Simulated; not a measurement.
# Ni4Sb4B2, a composed functional +U: a self-consistent calculation at fixed positions

Program: an electronic-structure code (development build), plane waves with its own PAW datasets. The cell is a known structure type with other elements put in, then strained and with its atoms displaced. It was generated, and needn't be a real material.

## Input

Lengths are in Å, energies in eV and positions fractional. Keys for the starting density, mixing and convergence are left out.

```yaml
crystal:
  lattice:
    - [3.272335, 2.643855, -0.006909]
    - [3.330846, -2.714943, -0.048223]
    - [0.0961, -0.087492, -11.390504]
  atoms:
    - { symbol: Ni, position: [0.199194, 0.195612, 0.006105] }
    - { symbol: Ni, position: [0.786211, 0.821071, 0.500171] }
    - { symbol: Ni, position: [0.791612, 0.802654, 0.999145] }
    - { symbol: Ni, position: [0.222133, 0.171029, 0.507856] }
    - { symbol: Sb, position: [0.311702, 0.678694, 0.43501] }
    - { symbol: Sb, position: [0.692329, 0.319428, 0.927568] }
    - { symbol: Sb, position: [0.698071, 0.338112, 0.567661] }
    - { symbol: Sb, position: [0.308691, 0.698499, 0.069623] }
    - { symbol: B, position: [0.195385, 0.795345, 0.75339] }
    - { symbol: B, position: [0.784145, 0.205255, 0.258448] }
kpoints:
  mp_grid: { grid: [5, 4, 2], shift: [0.5, 0.5, 0.5] }
magnetization:
  spin_polarized: false
scf:
  occupations: { method: fermi_dirac }
  lower_state_search: "off"
hamiltonian:
  pseudopotentials: { kind: paw }
  xc: { exchange: b88, correlation: lyp }
  hubbard:
    projectors: all-electron-ortho-atomic
    sites: [{ species: Ni, l: d, u_eff: 3.27 }]
basis:
  ecutwfc: 420
```

## Result

- Free energy: -49690.9589 eV per cell, -4969.0959 eV per atom (its zero depends on the PAW datasets)
- Energy extrapolated to zero smearing: -49690.8850 eV per cell
- Valence electrons: 138
- k-points at the start of the run: 20
- Spin: not polarised

Electrons near each atom are the smooth valence density's integral over a sphere (radii in Å: Ni 1.38, Sb 1.40, B 1.15). The spheres may overlap, only waves up to 11 Å⁻¹ are summed, and the values aren't ionic charges.

| Atom | Electrons |
|---|---|
| Ni 1 | 18.41 |
| Ni 2 | 18.45 |
| Ni 3 | 18.41 |
| Ni 4 | 18.41 |
| Sb 5 | 13.66 |
| Sb 6 | 13.55 |
| Sb 7 | 13.67 |
| Sb 8 | 13.66 |
| B 9 | 1.90 |
| B 10 | 1.91 |

Eigenvalues of the Hubbard occupation matrices (for one spin):

- Ni 1 3d: 0.87 0.88 0.93 0.94 0.95
- Ni 2 3d: 0.86 0.89 0.93 0.94 0.95
- Ni 3 3d: 0.87 0.89 0.93 0.94 0.95
- Ni 4 3d: 0.86 0.89 0.93 0.94 0.95

Long-wave Fourier components of the smooth valence density, as its integral over the cell times exp(-iG·r), in electrons:

| h k l | d, Å | Re | Im |
|---|---|---|---|
| 0 0 1 | 11.388 | -0.43 | 0.76 |
| 0 0 2 | 5.694 | 94.2 | -2.43 |
| 0 1 0 | 4.204 | 6.51 | 1.44 |
| 1 0 0 | 4.117 | 0.45 | 0.41 |
| 0 1 1 | 3.973 | 11.4 | -1.08 |
| 0 1 -1 | 3.916 | -14.4 | 0.56 |
| 1 0 -1 | 3.873 | 15.9 | -0.24 |
| 1 0 1 | 3.870 | -10.7 | 0.42 |
| 0 0 3 | 3.796 | -1.58 | 1.05 |
| 0 1 2 | 3.419 | 10.2 | 0.47 |
| 0 1 -2 | 3.347 | 12.0 | 2.58 |
| 1 0 -2 | 3.338 | 7.65 | 0.72 |
| 1 0 2 | 3.334 | 1.09 | -1.04 |
| 1 1 0 | 3.301 | -4.96 | -3.33 |

This state isn't known to be the ground state.
